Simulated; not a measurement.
# Fe3F18Rb6Na3, r2SCAN: a self-consistent calculation at fixed positions

Program: an electronic-structure code (development build), plane waves with its own PAW datasets. The cell is a slab in vacuum. It was generated, and needn't be a real material.

## Input

Lengths are in Å, energies in eV and positions fractional. Keys for the starting density, mixing and convergence are left out.

```yaml
crystal:
  lattice:
    - [5.843846, 0.0, 0.0]
    - [2.999975, -5.274901, 0.0]
    - [0.0, 0.0, 30.72672815]
  atoms:
    - { symbol: Fe, position: [0.202584, 0.222223, 0.35694294] }
    - { symbol: Fe, position: [0.531806, 0.573517, 0.52010577] }
    - { symbol: Fe, position: [0.866672, 0.906868, 0.68389854] }
    - { symbol: F, position: [0.511167, 0.064641, 0.39476773] }
    - { symbol: F, position: [0.829085, 0.416886, 0.55878716] }
    - { symbol: F, position: [0.155909, 0.766632, 0.72045415] }
    - { symbol: F, position: [0.049852, 0.530223, 0.39498295] }
    - { symbol: F, position: [0.37973, 0.877047, 0.5587371] }
    - { symbol: F, position: [0.700091, 0.230084, 0.71971196] }
    - { symbol: F, position: [0.89284, 0.372406, 0.32128539] }
    - { symbol: F, position: [0.232737, 0.712733, 0.48376466] }
    - { symbol: F, position: [0.561916, 0.061319, 0.64538447] }
    - { symbol: F, position: [0.361641, 0.909826, 0.32122962] }
    - { symbol: F, position: [0.683598, 0.258604, 0.48299744] }
    - { symbol: F, position: [0.005711, 0.609717, 0.64508988] }
    - { symbol: F, position: [0.351444, 0.362577, 0.32117599] }
    - { symbol: F, position: [0.694061, 0.716548, 0.4815395] }
    - { symbol: F, position: [0.020206, 0.056895, 0.64610736] }
    - { symbol: F, position: [0.049365, 0.071217, 0.39607765] }
    - { symbol: F, position: [0.379509, 0.411396, 0.55750655] }
    - { symbol: F, position: [0.706682, 0.766229, 0.72076376] }
    - { symbol: Rb, position: [0.538461, 0.553055, 0.39982223] }
    - { symbol: Rb, position: [0.857815, 0.905527, 0.56052109] }
    - { symbol: Rb, position: [0.194295, 0.253652, 0.72336788] }
    - { symbol: Rb, position: [0.875892, 0.887183, 0.31622588] }
    - { symbol: Rb, position: [0.207816, 0.226017, 0.48008371] }
    - { symbol: Rb, position: [0.521273, 0.57729, 0.6426352] }
    - { symbol: Na, position: [0.538052, 0.54209, 0.27663212] }
    - { symbol: Na, position: [0.863308, 0.895587, 0.43846501] }
    - { symbol: Na, position: [0.187679, 0.250306, 0.60201467] }
kpoints:
  mp_grid: { grid: [4, 4, 1], shift: [0.0, 0.5, 0.0] }
magnetization:
  spin_polarized: false
scf:
  occupations: { method: fermi_dirac, width: 0.0326 }
  lower_state_search: "off"
hamiltonian:
  pseudopotentials: { kind: paw }
  xc: r2scan
efield:
  axis: 3
  dipole_correction: true
basis:
  ecutwfc: 500
```

## Result

- Free energy: -52192.5856 eV per cell, -1739.7529 eV per atom (its zero depends on the PAW datasets)
- Energy extrapolated to zero smearing: -52192.4663 eV per cell
- Valence electrons: 255
- k-points at the start of the run: 8
- Spin: not polarised

Electrons near each atom are the smooth valence density's integral over a sphere (radii in Å: Fe 1.40, F 0.96, Rb 1.40, Na 1.40). The spheres may overlap, only waves up to 11 Å⁻¹ are summed, and the values aren't ionic charges.

| Atom | Electrons |
|---|---|
| Fe 1 | 16.25 |
| Fe 2 | 16.05 |
| Fe 3 | 16.18 |
| F 4 | 6.72 |
| F 5 | 6.72 |
| F 6 | 6.68 |
| F 7 | 6.71 |
| F 8 | 6.71 |
| F 9 | 6.65 |
| F 10 | 6.74 |
| F 11 | 6.73 |
| F 12 | 6.71 |
| F 13 | 6.72 |
| F 14 | 6.71 |
| F 15 | 6.71 |
| F 16 | 6.75 |
| F 17 | 6.72 |
| F 18 | 6.71 |
| F 19 | 6.72 |
| F 20 | 6.71 |
| F 21 | 6.66 |
| Rb 22 | 7.47 |
| Rb 23 | 7.47 |
| Rb 24 | 7.45 |
| Rb 25 | 7.45 |
| Rb 26 | 7.47 |
| Rb 27 | 7.47 |
| Na 28 | 8.21 |
| Na 29 | 8.40 |
| Na 30 | 8.37 |

Long-wave Fourier components of the smooth valence density, as its integral over the cell times exp(-iG·r), in electrons:

| h k l | d, Å | Re | Im |
|---|---|---|---|
| 0 0 1 | 30.727 | -167 | 12.6 |
| 0 0 2 | 15.363 | 6.47 | -0.67 |
| 0 0 3 | 10.242 | 58.1 | -14.8 |
| 0 0 4 | 7.682 | -7.36 | 2.66 |
| 0 0 5 | 6.145 | -43.7 | 22.9 |
| 0 1 0 | 5.275 | 1.20 | -1.22 |
| 0 1 1 | 5.199 | -11.6 | 14.4 |
| 0 1 -1 | 5.199 | 19.5 | -13.2 |
| 1 1 0 | 5.144 | 0.28 | 0.71 |
| 0 0 6 | 5.121 | 28.6 | -24.9 |
| 1 0 0 | 5.080 | -0.73 | 1.13 |
| 1 1 1 | 5.073 | -22.2 | 10.5 |
| 1 1 -1 | 5.073 | 19.4 | -1.59 |
| 1 0 1 | 5.012 | -12.7 | 12.3 |

This state isn't known to be the ground state.
